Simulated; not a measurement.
# Sr2Si2, r2SCAN: a self-consistent calculation at fixed positions

Program: an electronic-structure code (development build), plane waves with its own PAW datasets. The cell is disordered. It was generated, and needn't be a real material.

## Input

Lengths are in Å, energies in eV and positions fractional. Keys for the starting density, mixing and convergence are left out.

```yaml
crystal:
  lattice:
    - [5.532188, -0.543974, -0.340485]
    - [0.421305, 5.402963, 0.240841]
    - [-0.557518, 1.274722, 3.799068]
  atoms:
    - { symbol: Sr, position: [0.152845, 0.371947, 0.494837] }
    - { symbol: Sr, position: [0.785119, 0.949188, 0.983718] }
    - { symbol: Si, position: [0.704887, 0.543724, 0.645911] }
    - { symbol: Si, position: [0.566996, 0.343344, 0.18989] }
kpoints:
  mp_grid: { grid: [4, 4, 5], shift: [0.0, 0.0, 0.5] }
magnetization:
  spin_polarized: false
scf:
  occupations: { method: fermi_dirac }
  lower_state_search: "off"
hamiltonian:
  pseudopotentials: { kind: paw }
  xc: r2scan
basis:
  ecutwfc: 500
```

## Result

- Free energy: -8388.4760 eV per cell, -2097.1190 eV per atom (its zero depends on the PAW datasets)
- Energy extrapolated to zero smearing: -8388.4406 eV per cell
- Valence electrons: 28
- k-points at the start of the run: 42
- Spin: not polarised

Electrons near each atom are the smooth valence density's integral over a sphere (radii in Å: Sr 1.40, Si 1.40). The spheres may overlap, only waves up to 11 Å⁻¹ are summed, and the values aren't ionic charges.

| Atom | Electrons |
|---|---|
| Sr 1 | 8.14 |
| Sr 2 | 8.18 |
| Si 3 | 3.47 |
| Si 4 | 3.43 |

Long-wave Fourier components of the smooth valence density, as its integral over the cell times exp(-iG·r), in electrons:

| h k l | d, Å | Re | Im |
|---|---|---|---|
| 1 0 0 | 5.417 | 2.48 | 5.14 |
| 0 1 0 | 5.083 | -2.27 | -4.45 |
| 1 1 0 | 3.822 | -4.93 | 5.99 |
| 0 0 1 | 3.695 | -0.55 | 0.14 |
| 0 1 1 | 3.656 | 7.72 | 5.06 |
| 1 -1 0 | 3.600 | 5.02 | 7.42 |
| 1 0 -1 | 3.446 | -0.85 | 7.65 |
| 1 -1 -1 | 3.331 | 1.90 | -1.00 |
| 1 1 1 | 2.798 | 4.74 | 3.73 |
| 1 0 1 | 2.768 | -2.50 | 7.72 |
| 2 0 0 | 2.708 | -5.37 | -2.68 |
| 0 1 -1 | 2.590 | 7.36 | 3.44 |
| 0 2 1 | 2.550 | 3.31 | -0.36 |
| 0 2 0 | 2.542 | 2.89 | 6.26 |

This state isn't known to be the ground state.
